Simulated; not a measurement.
# Mo6S8Sn, PBE: a self-consistent calculation at fixed positions

Program: an electronic-structure code (development build), plane waves with its own PAW datasets. The cell matches entry 1529546 of the Crystallography Open Database, at 1.047 times its volume per atom.

## Input

Lengths are in Å, energies in eV and positions fractional. Keys for the starting density, mixing and convergence are left out.

```yaml
crystal:
  lattice:
    - [6.61526315, 0.0, 0.0]
    - [0.04617992, 6.61510068, 0.0]
    - [0.04617992, 0.04586515, 6.61493822]
  atoms:
    - { symbol: Mo, position: [0.2248, 0.5605, 0.4152] }
    - { symbol: Mo, position: [0.4152, 0.2248, 0.5605] }
    - { symbol: Mo, position: [0.5605, 0.4152, 0.2248] }
    - { symbol: Mo, position: [0.7752, 0.4395, 0.5848] }
    - { symbol: Mo, position: [0.5848, 0.7752, 0.4395] }
    - { symbol: Mo, position: [0.4395, 0.5848, 0.7752] }
    - { symbol: S, position: [0.7429, 0.1299, 0.3795] }
    - { symbol: S, position: [0.3795, 0.7429, 0.1299] }
    - { symbol: S, position: [0.1299, 0.3795, 0.7429] }
    - { symbol: S, position: [0.2571, 0.8701, 0.6205] }
    - { symbol: S, position: [0.6205, 0.2571, 0.8701] }
    - { symbol: S, position: [0.8701, 0.6205, 0.2571] }
    - { symbol: Sn, position: [0.0, 0.0, 0.0] }
    - { symbol: S, position: [0.2424, 0.2424, 0.2424] }
    - { symbol: S, position: [0.7576, 0.7576, 0.7576] }
kpoints:
  mp_grid: { grid: [3, 3, 3], shift: [0.0, 0.0, 0.0] }
magnetization:
  spin_polarized: true
scf:
  occupations: { method: fermi_dirac }
hamiltonian:
  pseudopotentials: { kind: paw }
  xc: pbe
basis:
  ecutwfc: 420
```

## Result

- Free energy: -42986.8917 eV per cell, -2865.7928 eV per atom (its zero depends on the PAW datasets)
- Energy extrapolated to zero smearing: -42986.7429 eV per cell
- Valence electrons: 146
- k-points at the start of the run: 6
- Spin: collinear, with every site's spin moment under 0.01 μB

Electrons near each atom are the smooth valence density's integral over a sphere (radii in Å: Mo 1.40, S 1.32, Sn 1.40). The spheres may overlap, only waves up to 11 Å⁻¹ are summed, and the values aren't ionic charges.

| Atom | Electrons |
|---|---|
| Mo 1 | 12.86 |
| Mo 2 | 12.86 |
| Mo 3 | 12.86 |
| Mo 4 | 12.86 |
| Mo 5 | 12.86 |
| Mo 6 | 12.86 |
| S 7 | 5.46 |
| S 8 | 5.46 |
| S 9 | 5.46 |
| S 10 | 5.46 |
| S 11 | 5.46 |
| S 12 | 5.46 |
| Sn 13 | 11.92 |
| S 14 | 5.54 |
| S 15 | 5.54 |

Long-wave Fourier components of the smooth valence density, as its integral over the cell times exp(-iG·r), in electrons:

| h k l | d, Å | Re | Im |
|---|---|---|---|
| 0 0 1 | 6.615 | -28.1 | 0.00 |
| 0 1 0 | 6.615 | -28.1 | 0.00 |
| 1 0 0 | 6.615 | -28.1 | 0.00 |
| 1 1 0 | 4.694 | 18.0 | 0.00 |
| 0 1 1 | 4.694 | 18.0 | 0.00 |
| 1 0 1 | 4.694 | 18.0 | 0.00 |
| 0 1 -1 | 4.661 | 17.3 | 0.00 |
| 1 0 -1 | 4.661 | 17.3 | 0.00 |
| 1 -1 0 | 4.661 | 17.3 | 0.00 |
| 1 1 1 | 3.846 | 25.4 | 0.00 |
| 1 1 -1 | 3.810 | 14.1 | 0.00 |
| 1 -1 1 | 3.810 | 14.1 | 0.00 |
| 1 -1 -1 | 3.810 | 14.1 | 0.00 |
| 0 0 2 | 3.308 | 0.99 | 0.00 |

This state isn't known to be the ground state.
